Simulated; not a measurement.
# Ba2Cr2S4, PBE: a self-consistent calculation at fixed positions

Program: an electronic-structure code (development build), plane waves with its own PAW datasets. The cell is strained, with displaced atoms. It was generated, and needn't be a real material.

## Input

Lengths are in Å, energies in eV and positions fractional. Keys for the starting density, mixing and convergence are left out.

```yaml
crystal:
  lattice:
    - [4.24769, 0.02907, -0.083287]
    - [0.032712, 4.734666, -0.04889]
    - [-0.184592, -0.096293, 9.485041]
  atoms:
    - { symbol: Ba, position: [0.241466, 0.757753, 0.319729] }
    - { symbol: Ba, position: [0.749679, 0.256101, 0.679583] }
    - { symbol: Cr, position: [0.750755, 0.248052, 0.094337] }
    - { symbol: Cr, position: [0.257944, 0.755662, 0.910148] }
    - { symbol: S, position: [0.751127, 0.75616, 0.056989] }
    - { symbol: S, position: [0.249331, 0.245064, 0.942332] }
    - { symbol: S, position: [0.744121, 0.247255, 0.351114] }
    - { symbol: S, position: [0.244545, 0.749633, 0.649891] }
kpoints:
  mp_grid: { grid: [4, 4, 2], shift: [0.0, 0.0, 0.0] }
magnetization:
  spin_polarized: false
scf:
  occupations: { method: fermi_dirac }
  lower_state_search: "off"
hamiltonian:
  pseudopotentials: { kind: paw }
  xc: pbe
basis:
  ecutwfc: 420
```

## Result

- Free energy: -22270.4670 eV per cell, -2783.8084 eV per atom (its zero depends on the PAW datasets)
- Energy extrapolated to zero smearing: -22270.2450 eV per cell
- Valence electrons: 72
- k-points at the start of the run: 20
- Spin: not polarised

Electrons near each atom are the smooth valence density's integral over a sphere (radii in Å: Ba 1.40, Cr 1.40, S 1.32). The spheres may overlap, only waves up to 11 Å⁻¹ are summed, and the values aren't ionic charges.

| Atom | Electrons |
|---|---|
| Ba 1 | 7.37 |
| Ba 2 | 7.37 |
| Cr 3 | 13.23 |
| Cr 4 | 13.24 |
| S 5 | 5.44 |
| S 6 | 5.43 |
| S 7 | 5.35 |
| S 8 | 5.34 |

Long-wave Fourier components of the smooth valence density, as its integral over the cell times exp(-iG·r), in electrons:

| h k l | d, Å | Re | Im |
|---|---|---|---|
| 0 0 1 | 9.478 | 18.6 | -0.29 |
| 0 0 2 | 4.739 | 5.32 | -0.26 |
| 0 1 0 | 4.734 | 0.99 | -0.01 |
| 0 1 -1 | 4.269 | 6.70 | 0.60 |
| 1 0 0 | 4.245 | -0.18 | 0.02 |
| 0 1 1 | 4.201 | -5.41 | -0.16 |
| 1 0 -1 | 3.932 | -12.0 | 0.17 |
| 1 0 1 | 3.819 | 10.9 | -0.55 |
| 0 1 -2 | 3.383 | 14.8 | -0.07 |
| 0 1 2 | 3.316 | -14.0 | 0.99 |
| 1 0 -2 | 3.225 | -22.4 | 0.11 |
| 1 1 0 | 3.181 | 27.1 | -0.58 |
| 0 0 3 | 3.159 | 12.3 | 0.15 |
| 1 -1 0 | 3.140 | -26.7 | -0.35 |

This state isn't known to be the ground state.
